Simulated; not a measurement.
# YBr6LiCs2, PBE: a self-consistent calculation at fixed positions

Program: an electronic-structure code (development build), plane waves with its own PAW datasets. The cell is a known structure type with other elements put in, at an estimated volume. It was generated, and needn't be a real material.

## Input

Lengths are in Å, energies in eV and positions fractional. Keys for the starting density, mixing and convergence are left out.

```yaml
crystal:
  lattice:
    - [0.0, 5.489656, 5.489656]
    - [5.489656, 0.0, 5.489656]
    - [5.489656, 5.489656, 0.0]
  atoms:
    - { symbol: "Y", position: [0.0, 0.0, 0.0] }
    - { symbol: Br, position: [0.74954, 0.25046, 0.25046] }
    - { symbol: Br, position: [0.25046, 0.74954, 0.25046] }
    - { symbol: Br, position: [0.25046, 0.74954, 0.74954] }
    - { symbol: Br, position: [0.74954, 0.25046, 0.74954] }
    - { symbol: Br, position: [0.25046, 0.25046, 0.74954] }
    - { symbol: Br, position: [0.74954, 0.74954, 0.25046] }
    - { symbol: Li, position: [0.5, 0.5, 0.5] }
    - { symbol: Cs, position: [0.25, 0.25, 0.25] }
    - { symbol: Cs, position: [0.75, 0.75, 0.75] }
kpoints:
  mp_grid: { grid: [3, 3, 3], shift: [0.0, 0.0, 0.0] }
magnetization:
  spin_polarized: false
scf:
  occupations: { method: fermi_dirac }
  lower_state_search: "off"
hamiltonian:
  pseudopotentials: { kind: paw }
  xc: pbe
basis:
  ecutwfc: 420
```

## Result

- Free energy: -32112.3638 eV per cell, -3211.2364 eV per atom (its zero depends on the PAW datasets)
- Energy extrapolated to zero smearing: -32112.3638 eV per cell
- Valence electrons: 74
- k-points at the start of the run: 4
- Spin: not polarised

Electrons near each atom are the smooth valence density's integral over a sphere (radii in Å: Y 1.40, Br 1.40, Li 1.40, Cs 1.40). The spheres may overlap, only waves up to 11 Å⁻¹ are summed, and the values aren't ionic charges.

| Atom | Electrons |
|---|---|
| Y 1 | 8.85 |
| Br 2 | 6.13 |
| Br 3 | 6.13 |
| Br 4 | 6.13 |
| Br 5 | 6.13 |
| Br 6 | 6.13 |
| Br 7 | 6.13 |
| Li 8 | 2.50 |
| Cs 9 | 6.68 |
| Cs 10 | 6.68 |

Long-wave Fourier components of the smooth valence density, as the integral over the cell of the density times exp(-iG·r), in electrons:

| h k l | d, Å | Re | Im |
|---|---|---|---|
| 0 0 1 | 6.339 | 6.26 | 0.00 |
| 0 1 0 | 6.339 | 6.26 | 0.00 |
| 1 0 0 | 6.339 | 6.26 | 0.00 |
| 1 1 1 | 6.339 | 6.26 | 0.00 |
| 0 1 1 | 5.490 | 9.14 | 0.00 |
| 1 0 1 | 5.490 | 9.14 | 0.00 |
| 1 1 0 | 5.490 | 9.14 | 0.00 |
| 0 1 -1 | 3.882 | 9.20 | 0.00 |
| 1 0 -1 | 3.882 | 9.20 | 0.00 |
| 1 1 2 | 3.882 | 9.20 | 0.00 |
| 1 2 1 | 3.882 | 9.20 | 0.00 |
| 1 -1 0 | 3.882 | 9.20 | 0.00 |
| 2 1 1 | 3.882 | 9.20 | 0.00 |
| 0 1 2 | 3.310 | 3.90 | 0.00 |

This state isn't known to be the ground state.
